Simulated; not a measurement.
# AuAl2, a composed functional: a self-consistent calculation at fixed positions

Program: an electronic-structure code (development build), plane waves with its own PAW datasets. The cell matches entry 9008999 of the Crystallography Open Database, at 0.968 times its volume per atom.

## Input

Lengths are in Å, energies in eV and positions fractional. Keys for the starting density, mixing and convergence are left out.

```yaml
crystal:
  lattice:
    - [0.0, 2.96715587, 2.96715587]
    - [2.96715587, 0.0, 2.96715587]
    - [2.96715587, 2.96715587, 0.0]
  atoms:
    - { symbol: Au, position: [0.0, 0.0, 0.0] }
    - { symbol: Al, position: [0.25, 0.25, 0.25] }
    - { symbol: Al, position: [0.75, 0.75, 0.75] }
kpoints:
  mp_grid: { grid: [5, 5, 5], shift: [0.0, 0.0, 0.0] }
magnetization:
  spin_polarized: false
scf:
  occupations: { method: fermi_dirac }
  lower_state_search: "off"
hamiltonian:
  pseudopotentials: { kind: paw }
  xc: { exchange: { b88: 0.89, rpw86: 0.11 }, correlation: pbe }
basis:
  ecutwfc: 420
```

## Result

- Free energy: -14277.8323 eV per cell, -4759.2774 eV per atom (its zero depends on the PAW datasets)
- Energy extrapolated to zero smearing: -14277.8224 eV per cell
- Valence electrons: 25
- k-points at the start of the run: 10
- Spin: not polarised

Electrons near each atom are the smooth valence density's integral over a sphere (radii in Å: Au 1.40, Al 1.40). The spheres may overlap, only waves up to 11 Å⁻¹ are summed, and the values aren't ionic charges.

| Atom | Electrons |
|---|---|
| Au 1 | 18.29 |
| Al 2 | 2.29 |
| Al 3 | 2.29 |

Long-wave Fourier components of the smooth valence density, as its integral over the cell times exp(-iG·r), in electrons:

| h k l | d, Å | Re | Im |
|---|---|---|---|
| 0 0 1 | 3.426 | 13.0 | 0.00 |
| 0 1 0 | 3.426 | 13.0 | 0.00 |
| 1 0 0 | 3.426 | 13.0 | 0.00 |
| 1 1 1 | 3.426 | 13.0 | 0.00 |
| 0 1 1 | 2.967 | 10.6 | 0.00 |
| 1 0 1 | 2.967 | 10.6 | 0.00 |
| 1 1 0 | 2.967 | 10.6 | 0.00 |
| 0 1 -1 | 2.098 | 7.29 | 0.00 |
| 1 0 -1 | 2.098 | 7.29 | 0.00 |
| 1 1 2 | 2.098 | 7.29 | 0.00 |
| 1 2 1 | 2.098 | 7.29 | 0.00 |
| 1 -1 0 | 2.098 | 7.29 | 0.00 |
| 2 1 1 | 2.098 | 7.29 | 0.00 |
| 0 1 2 | 1.789 | 5.56 | 0.00 |

This state isn't known to be the ground state.
